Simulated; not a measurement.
# MoCl6K2, PBE: a self-consistent calculation at fixed positions

Program: an electronic-structure code (development build), plane waves with its own PAW datasets. The cell is strained, with displaced atoms. It was generated, and needn't be a real material.

## Input

Lengths are in Å, energies in eV and positions fractional. Keys for the starting density, mixing and convergence are left out.

```yaml
crystal:
  lattice:
    - [-0.131558, 4.893605, 4.963311]
    - [4.780789, 0.004858, 4.826895]
    - [4.760642, 4.737042, 0.025004]
  atoms:
    - { symbol: Mo, position: [0.001069, 0.995243, 0.024437] }
    - { symbol: Cl, position: [0.774671, 0.211086, 0.27255] }
    - { symbol: Cl, position: [0.1927, 0.749869, 0.269422] }
    - { symbol: Cl, position: [0.23557, 0.757142, 0.757795] }
    - { symbol: Cl, position: [0.813229, 0.229353, 0.745936] }
    - { symbol: Cl, position: [0.230005, 0.251905, 0.781455] }
    - { symbol: Cl, position: [0.745804, 0.779704, 0.240737] }
    - { symbol: K, position: [0.282044, 0.205789, 0.253658] }
    - { symbol: K, position: [0.730105, 0.787868, 0.733984] }
kpoints:
  mp_grid: { grid: [3, 3, 3], shift: [0.5, 0.5, 0.5] }
magnetization:
  spin_polarized: false
scf:
  occupations: { method: fermi_dirac }
  lower_state_search: "off"
hamiltonian:
  pseudopotentials: { kind: paw }
  xc: pbe
basis:
  ecutwfc: 420
```

## Result

- Free energy: -14519.7581 eV per cell, -1613.3065 eV per atom (its zero depends on the PAW datasets)
- Energy extrapolated to zero smearing: -14519.6149 eV per cell
- Valence electrons: 74
- k-points at the start of the run: 14
- Spin: not polarised

Electrons near each atom are the smooth valence density's integral over a sphere (radii in Å: Mo 1.40, Cl 1.28, K 1.40). The spheres may overlap, only waves up to 11 Å⁻¹ are summed, and the values aren't ionic charges.

| Atom | Electrons |
|---|---|
| Mo 1 | 13.13 |
| Cl 2 | 6.33 |
| Cl 3 | 6.43 |
| Cl 4 | 6.25 |
| Cl 5 | 6.33 |
| Cl 6 | 6.27 |
| Cl 7 | 6.30 |
| K 8 | 7.81 |
| K 9 | 7.81 |

Long-wave Fourier components of the smooth valence density, as its integral over the cell times exp(-iG·r), in electrons:

| h k l | d, Å | Re | Im |
|---|---|---|---|
| 1 0 0 | 5.757 | 15.5 | -0.07 |
| 1 1 1 | 5.552 | 13.3 | -1.39 |
| 0 1 0 | 5.546 | 18.5 | 0.51 |
| 0 0 1 | 5.513 | 10.4 | -1.67 |
| 1 1 0 | 4.880 | 7.46 | 1.96 |
| 0 1 1 | 4.834 | 7.80 | -3.82 |
| 1 0 1 | 4.809 | 8.43 | -2.34 |
| 2 1 1 | 3.483 | 12.9 | -1.61 |
| 1 0 -1 | 3.473 | 10.8 | -1.11 |
| 1 -1 0 | 3.463 | 11.7 | 2.24 |
| 1 2 1 | 3.397 | 11.0 | 1.05 |
| 0 1 -1 | 3.370 | 10.6 | 2.23 |
| 1 1 2 | 3.358 | 11.0 | -1.64 |
| 2 1 0 | 2.990 | 12.1 | 0.16 |

This state isn't known to be the ground state.
